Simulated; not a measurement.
# Y4Re8, a composed functional: a self-consistent calculation at fixed positions

Program: an electronic-structure code (development build), plane waves with its own PAW datasets. The cell is a known structure type with other elements put in, then strained and with its atoms displaced. It was generated, and needn't be a real material.

## Input

Lengths are in Å, energies in eV and positions fractional. Keys for the starting density, mixing and convergence are left out.

```yaml
crystal:
  lattice:
    - [5.714011, 0.000662, 0.046017]
    - [-2.856432, 4.655866, -0.034975]
    - [0.075162, -0.022568, 9.102294]
  atoms:
    - { symbol: "Y", position: [0.335868, 0.678297, 0.054442] }
    - { symbol: "Y", position: [0.696217, 0.364081, 0.555133] }
    - { symbol: "Y", position: [0.341215, 0.678731, 0.44182] }
    - { symbol: "Y", position: [0.661277, 0.336086, 0.93542] }
    - { symbol: Re, position: [0.816153, 0.644416, 0.260561] }
    - { symbol: Re, position: [0.138385, 0.808831, 0.756501] }
    - { symbol: Re, position: [0.338252, 0.155735, 0.240428] }
    - { symbol: Re, position: [0.157199, 0.322943, 0.755724] }
    - { symbol: Re, position: [0.861134, 0.170553, 0.250238] }
    - { symbol: Re, position: [0.65993, 0.811181, 0.754311] }
    - { symbol: Re, position: [0.002522, 0.987729, 0.988144] }
    - { symbol: Re, position: [0.973192, 0.990929, 0.498106] }
kpoints:
  mp_grid: { grid: [4, 4, 2], shift: [0.0, 0.0, 0.0] }
magnetization:
  spin_polarized: false
scf:
  occupations: { method: fermi_dirac }
  lower_state_search: "off"
hamiltonian:
  pseudopotentials: { kind: paw }
  xc: { exchange: r2scan, correlation: pbesol }
basis:
  ecutwfc: 500
```

## Result

- Free energy: -102613.9922 eV per cell, -8551.1660 eV per atom (its zero depends on the PAW datasets)
- Energy extrapolated to zero smearing: -102613.8358 eV per cell
- Valence electrons: 164
- k-points at the start of the run: 20
- Spin: not polarised

Electrons near each atom are the smooth valence density's integral over a sphere (radii in Å: Y 1.40, Re 1.40). The spheres may overlap, only waves up to 11 Å⁻¹ are summed, and the values aren't ionic charges.

| Atom | Electrons |
|---|---|
| Y 1 | 8.91 |
| Y 2 | 8.95 |
| Y 3 | 8.88 |
| Y 4 | 8.93 |
| Re 5 | 13.63 |
| Re 6 | 13.66 |
| Re 7 | 13.55 |
| Re 8 | 13.66 |
| Re 9 | 13.58 |
| Re 10 | 13.63 |
| Re 11 | 13.66 |
| Re 12 | 13.60 |

Long-wave Fourier components of the smooth valence density, as its integral over the cell times exp(-iG·r), in electrons:

| h k l | d, Å | Re | Im |
|---|---|---|---|
| 0 0 1 | 9.101 | 1.17 | 1.32 |
| 1 0 0 | 4.871 | 22.0 | 3.47 |
| 1 -1 0 | 4.869 | 20.6 | -1.12 |
| 0 1 0 | 4.656 | 15.4 | 3.54 |
| 0 0 2 | 4.551 | -22.7 | 5.46 |
| 1 -1 1 | 4.323 | -9.01 | -0.24 |
| 1 0 1 | 4.315 | 7.08 | -2.13 |
| 1 0 -1 | 4.274 | -9.70 | -7.27 |
| 1 -1 -1 | 4.264 | 9.33 | -3.95 |
| 0 1 -1 | 4.154 | 13.6 | 0.57 |
| 0 1 1 | 4.137 | -9.87 | -2.68 |
| 1 -1 2 | 3.353 | -0.77 | 2.47 |
| 1 0 2 | 3.344 | -2.33 | 2.89 |
| 1 0 -2 | 3.307 | 0.42 | -1.21 |

This state isn't known to be the ground state.
